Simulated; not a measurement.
# Cs2Pt4H6, PBE: a self-consistent calculation at fixed positions

Program: an electronic-structure code (development build), plane waves with its own PAW datasets. The cell is a known structure type with other elements put in, then strained and with its atoms displaced. It was generated, and needn't be a real material.

## Input

Lengths are in Å, energies in eV and positions fractional. Keys for the starting density, mixing and convergence are left out.

```yaml
crystal:
  lattice:
    - [0.051005, 4.622296, -0.09224]
    - [4.424536, 0.051005, 0.006513]
    - [2.226274, 2.499462, -7.834206]
  atoms:
    - { symbol: Cs, position: [0.828536, 0.104479, 0.783736] }
    - { symbol: Cs, position: [0.105465, 0.879173, 0.263661] }
    - { symbol: Pt, position: [0.729755, 0.472061, 0.049869] }
    - { symbol: Pt, position: [0.440625, 0.716776, 0.590738] }
    - { symbol: Pt, position: [0.285579, 0.574711, 0.916659] }
    - { symbol: Pt, position: [0.543144, 0.331097, 0.413475] }
    - { symbol: H, position: [0.604735, 0.391993, 0.253533] }
    - { symbol: H, position: [0.383428, 0.647793, 0.72881] }
    - { symbol: H, position: [0.502652, 0.505216, 0.002644] }
    - { symbol: H, position: [0.513999, 0.037743, 0.506464] }
    - { symbol: H, position: [0.970942, 0.469328, 0.992713] }
    - { symbol: H, position: [0.51861, 0.51443, 0.504269] }
kpoints:
  mp_grid: { grid: [4, 4, 3], shift: [0.5, 0.5, 0.5] }
magnetization:
  spin_polarized: false
scf:
  occupations: { method: fermi_dirac }
  lower_state_search: "off"
hamiltonian:
  pseudopotentials: { kind: paw }
  xc: pbe
basis:
  ecutwfc: 420
```

## Result

- Free energy: -61497.6948 eV per cell, -5124.8079 eV per atom (its zero depends on the PAW datasets)
- Energy extrapolated to zero smearing: -61497.6761 eV per cell
- Valence electrons: 96
- k-points at the start of the run: 24
- Spin: not polarised

Electrons near each atom are the smooth valence density's integral over a sphere (radii in Å: Cs 1.40, Pt 1.40, H 0.66). The spheres may overlap, only waves up to 11 Å⁻¹ are summed, and the values aren't ionic charges.

| Atom | Electrons |
|---|---|
| Cs 1 | 6.80 |
| Cs 2 | 6.76 |
| Pt 3 | 18.44 |
| Pt 4 | 18.50 |
| Pt 5 | 18.09 |
| Pt 6 | 18.42 |
| H 7 | 1.31 |
| H 8 | 2.00 |
| H 9 | 1.54 |
| H 10 | 1.34 |
| H 11 | 2.09 |
| H 12 | 1.72 |

Long-wave Fourier components of the smooth valence density, as its integral over the cell times exp(-iG·r), in electrons:

| h k l | d, Å | Re | Im |
|---|---|---|---|
| 0 0 1 | 7.787 | 2.80 | 3.52 |
| 1 0 1 | 4.478 | 29.5 | 1.07 |
| 1 0 0 | 4.379 | -27.8 | 0.55 |
| 0 1 0 | 4.259 | -30.8 | 5.58 |
| 0 1 1 | 4.251 | -28.6 | 1.40 |
| 0 0 2 | 3.893 | 21.9 | 5.82 |
| 1 0 2 | 3.523 | -8.67 | 3.18 |
| 1 0 -1 | 3.382 | 8.20 | 5.15 |
| 0 1 -1 | 3.373 | -2.95 | 0.76 |
| 0 1 2 | 3.361 | -9.72 | -3.32 |
| 1 1 1 | 3.231 | -1.63 | -0.34 |
| 1 -1 0 | 3.159 | -2.42 | -0.30 |
| 1 1 2 | 3.012 | -23.6 | 0.99 |
| 1 -1 1 | 2.959 | -30.2 | -4.84 |

This state isn't known to be the ground state.
